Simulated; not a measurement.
# Er3Ag3Cu3, PBE +U: a self-consistent calculation at fixed positions

Program: an electronic-structure code (development build), plane waves with its own PAW datasets. The cell is a known structure type with other elements put in, then strained and with its atoms displaced. It was generated, and needn't be a real material.

## Input

Lengths are in Å, energies in eV and positions fractional. Keys for the starting density, mixing and convergence are left out.

```yaml
crystal:
  lattice:
    - [3.730688, 6.405714, 0.050822]
    - [-3.712147, 6.395009, 0.044224]
    - [0.003563, 0.02964, 3.952839]
  atoms:
    - { symbol: Er, position: [0.576563, 0.422412, 0.499726] }
    - { symbol: Er, position: [0.386135, 0.005106, 0.46695] }
    - { symbol: Er, position: [0.996474, 0.607291, 0.516738] }
    - { symbol: Ag, position: [0.346111, 0.327325, 0.970517] }
    - { symbol: Ag, position: [0.666773, 0.657166, 0.970999] }
    - { symbol: Ag, position: [0.006668, 0.002421, 0.487909] }
    - { symbol: Cu, position: [0.247694, 0.744815, 0.983807] }
    - { symbol: Cu, position: [0.747075, 7.6e-05, 0.992334] }
    - { symbol: Cu, position: [0.000201, 0.258347, 0.988305] }
kpoints:
  mp_grid: { grid: [3, 3, 5], shift: [0.5, 0.0, 0.5] }
magnetization:
  spin_polarized: false
scf:
  occupations: { method: fermi_dirac, width: 0.0612 }
hamiltonian:
  pseudopotentials: { kind: paw }
  xc: pbe
  hubbard:
    projectors: all-electron-ortho-atomic
    sites: [{ species: Ag, l: d, u_eff: 7.72 }]
basis:
  ecutwfc: 420
```

## Result

- Free energy: -78904.1300 eV per cell, -8767.1256 eV per atom (its zero depends on the PAW datasets)
- Energy extrapolated to zero smearing: -78903.6460 eV per cell
- Valence electrons: 180
- k-points at the start of the run: 23
- Spin: not polarised

Electrons near each atom are the smooth valence density's integral over a sphere (radii in Å: Er 1.40, Ag 1.40, Cu 1.40). The spheres may overlap, only waves up to 11 Å⁻¹ are summed, and the values aren't ionic charges.

| Atom | Electrons |
|---|---|
| Er 1 | 20.00 |
| Er 2 | 19.99 |
| Er 3 | 19.99 |
| Ag 4 | 18.28 |
| Ag 5 | 18.26 |
| Ag 6 | 18.22 |
| Cu 7 | 18.36 |
| Cu 8 | 18.28 |
| Cu 9 | 18.31 |

Eigenvalues of the Hubbard occupation matrices (for one spin):

- Ag 4 4d: 0.98 0.98 0.98 0.99 0.99
- Ag 5 4d: 0.98 0.98 0.98 0.99 0.99
- Ag 6 4d: 0.98 0.99 0.99 0.99 0.99

Long-wave Fourier components of the smooth valence density, as its integral over the cell times exp(-iG·r), in electrons:

| h k l | d, Å | Re | Im |
|---|---|---|---|
| 1 0 0 | 6.442 | 3.96 | -3.38 |
| 0 1 0 | 6.426 | 2.91 | 1.32 |
| 1 1 0 | 6.400 | 6.83 | -0.61 |
| 0 0 1 | 3.953 | 12.7 | 6.21 |
| 1 -1 0 | 3.721 | 11.0 | -6.10 |
| 2 1 0 | 3.706 | 2.36 | -1.39 |
| 1 2 0 | 3.697 | 2.37 | 0.43 |
| 1 1 1 | 3.385 | -6.07 | 0.88 |
| 1 0 1 | 3.383 | -4.45 | 5.17 |
| 0 1 1 | 3.376 | -4.19 | -9.82 |
| 0 1 -1 | 3.358 | -1.31 | 5.05 |
| 1 0 -1 | 3.356 | -1.55 | 2.16 |
| 1 1 -1 | 3.341 | -0.43 | 2.23 |
| 2 0 0 | 3.221 | 12.8 | 2.02 |

This state isn't known to be the ground state.
